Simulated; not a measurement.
# Li4Be2Si2O8, PBE: a self-consistent calculation at fixed positions

Program: an electronic-structure code (development build), plane waves with its own PAW datasets. The cell matches entry 9013066 of the Crystallography Open Database, at 0.984 times its volume per atom.

## Input

Lengths are in Å, energies in eV and positions fractional. Keys for the starting density, mixing and convergence are left out.

```yaml
crystal:
  lattice:
    - [4.654213, 0.0, 0.0]
    - [0.0, 4.922725, 0.0]
    - [-0.035115, 0.0, 6.096124]
  atoms:
    - { symbol: Li, position: [0.0, 0.162, 0.56] }
    - { symbol: Li, position: [0.5, 0.838, 0.06] }
    - { symbol: Li, position: [0.5, 0.325, 0.735] }
    - { symbol: Li, position: [0.0, 0.675, 0.235] }
    - { symbol: Be, position: [0.52, 0.33, 0.245] }
    - { symbol: Be, position: [0.02, 0.67, 0.745] }
    - { symbol: Si, position: [0.0, 0.17, 0.0] }
    - { symbol: Si, position: [0.5, 0.83, 0.5] }
    - { symbol: O, position: [0.355, 0.16, 0.05] }
    - { symbol: O, position: [0.855, 0.84, 0.55] }
    - { symbol: O, position: [0.42, 0.15, 0.455] }
    - { symbol: O, position: [0.92, 0.85, 0.955] }
    - { symbol: O, position: [0.42, 0.65, 0.235] }
    - { symbol: O, position: [0.92, 0.35, 0.735] }
    - { symbol: O, position: [0.845, 0.345, 0.205] }
    - { symbol: O, position: [0.345, 0.655, 0.705] }
kpoints:
  mp_grid: { grid: [4, 4, 3], shift: [0.0, 0.0, 0.5] }
magnetization:
  spin_polarized: false
scf:
  occupations: { method: fermi_dirac }
  lower_state_search: "off"
hamiltonian:
  pseudopotentials: { kind: paw }
  xc: pbe
basis:
  ecutwfc: 420
```

## Result

- Free energy: -6832.9089 eV per cell, -427.0568 eV per atom (its zero depends on the PAW datasets)
- Energy extrapolated to zero smearing: -6832.9089 eV per cell
- Valence electrons: 72
- k-points at the start of the run: 21
- Spin: not polarised

Electrons near each atom are the smooth valence density's integral over a sphere (radii in Å: Li 1.40, Be 1.31, Si 1.40, O 0.95). The spheres may overlap, only waves up to 11 Å⁻¹ are summed, and the values aren't ionic charges.

| Atom | Electrons |
|---|---|
| Li 1 | 5.77 |
| Li 2 | 5.77 |
| Li 3 | 3.92 |
| Li 4 | 3.92 |
| Be 5 | 4.88 |
| Be 6 | 4.88 |
| Si 7 | 6.05 |
| Si 8 | 6.05 |
| O 9 | 5.90 |
| O 10 | 5.90 |
| O 11 | 5.90 |
| O 12 | 5.90 |
| O 13 | 5.87 |
| O 14 | 5.87 |
| O 15 | 5.90 |
| O 16 | 5.90 |

Long-wave Fourier components of the smooth valence density, as its integral over the cell times exp(-iG·r), in electrons:

| h k l | d, Å | Re | Im |
|---|---|---|---|
| 0 1 0 | 4.923 | 1.08 | 0.00 |
| 0 1 1 | 3.830 | -1.21 | -0.88 |
| 0 1 -1 | 3.830 | 1.21 | -0.88 |
| 1 0 -1 | 3.710 | 3.26 | -7.84 |
| 1 0 1 | 3.689 | 2.18 | 5.67 |
| 1 1 0 | 3.382 | 0.31 | -0.39 |
| 1 -1 0 | 3.382 | -0.31 | 0.39 |
| 0 0 2 | 3.048 | -1.72 | -10.7 |
| 1 1 -1 | 2.963 | 3.66 | -4.53 |
| 1 -1 -1 | 2.963 | 3.66 | -4.53 |
| 1 1 1 | 2.952 | -3.33 | 0.07 |
| 1 -1 1 | 2.952 | -3.33 | 0.07 |
| 0 1 2 | 2.591 | 20.2 | 2.51 |
| 0 1 -2 | 2.591 | 20.2 | -2.51 |

This state isn't known to be the ground state.
